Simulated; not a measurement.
# Mg3Au3C3, r2SCAN: a self-consistent calculation at fixed positions

Program: an electronic-structure code (development build), plane waves with its own PAW datasets. The cell is a known structure type with other elements put in, at an estimated volume. It was generated, and needn't be a real material.

## Input

Lengths are in Å, energies in eV and positions fractional. Keys for the starting density, mixing and convergence are left out.

```yaml
crystal:
  lattice:
    - [3.221549, 5.579886, 0.0]
    - [-3.221549, 5.579886, 0.0]
    - [0.0, 0.0, 3.515973]
  atoms:
    - { symbol: Mg, position: [0.754, 0.246, 0.5] }
    - { symbol: Mg, position: [0.246, 0.0, 0.5] }
    - { symbol: Mg, position: [0.0, 0.754, 0.5] }
    - { symbol: Au, position: [0.0, 0.0, 0.0] }
    - { symbol: Au, position: [0.3333, 0.3334, 0.5] }
    - { symbol: Au, position: [0.6667, 0.6666, 0.5] }
    - { symbol: C, position: [0.4125, 0.5875, 0.0] }
    - { symbol: C, position: [0.5875, 0.0, 0.0] }
    - { symbol: C, position: [0.0, 0.4125, 0.0] }
kpoints:
  mp_grid: { grid: [3, 3, 5], shift: [0.0, 0.0, 0.0] }
magnetization:
  spin_polarized: false
scf:
  occupations: { method: fermi_dirac }
  lower_state_search: "off"
hamiltonian:
  pseudopotentials: { kind: paw }
  xc: r2scan
basis:
  ecutwfc: 500
```

## Result

- Free energy: -46010.4431 eV per cell, -5112.2715 eV per atom (its zero depends on the PAW datasets)
- Energy extrapolated to zero smearing: -46010.3959 eV per cell
- Valence electrons: 99
- k-points at the start of the run: 12
- Spin: not polarised

Electrons near each atom are the smooth valence density's integral over a sphere (radii in Å: Mg 1.40, Au 1.40, C 1.06). The spheres may overlap, only waves up to 11 Å⁻¹ are summed, and the values aren't ionic charges.

| Atom | Electrons |
|---|---|
| Mg 1 | 9.64 |
| Mg 2 | 9.64 |
| Mg 3 | 9.64 |
| Au 4 | 18.39 |
| Au 5 | 17.91 |
| Au 6 | 17.91 |
| C 7 | 3.20 |
| C 8 | 3.20 |
| C 9 | 3.20 |

Long-wave Fourier components of the smooth valence density, as its integral over the cell times exp(-iG·r), in electrons:

| h k l | d, Å | Re | Im |
|---|---|---|---|
| 0 1 0 | 5.580 | 6.82 | 0.00 |
| 1 1 0 | 5.580 | 6.83 | 0.00 |
| 1 0 0 | 5.580 | 6.83 | 0.00 |
| 0 0 1 | 3.516 | -28.1 | 0.00 |
| 1 2 0 | 3.221 | 27.4 | -9.53 |
| 1 -1 0 | 3.221 | 27.4 | -9.53 |
| 2 1 0 | 3.221 | 27.4 | 9.53 |
| 0 1 1 | 2.975 | 14.2 | 0.00 |
| 0 1 -1 | 2.975 | 14.2 | 0.00 |
| 1 0 1 | 2.975 | 14.2 | 0.00 |
| 1 0 -1 | 2.975 | 14.2 | 0.00 |
| 1 1 1 | 2.975 | 14.2 | 0.00 |
| 1 1 -1 | 2.975 | 14.2 | 0.00 |
| 0 2 0 | 2.790 | -2.77 | 0.00 |

This state isn't known to be the ground state.
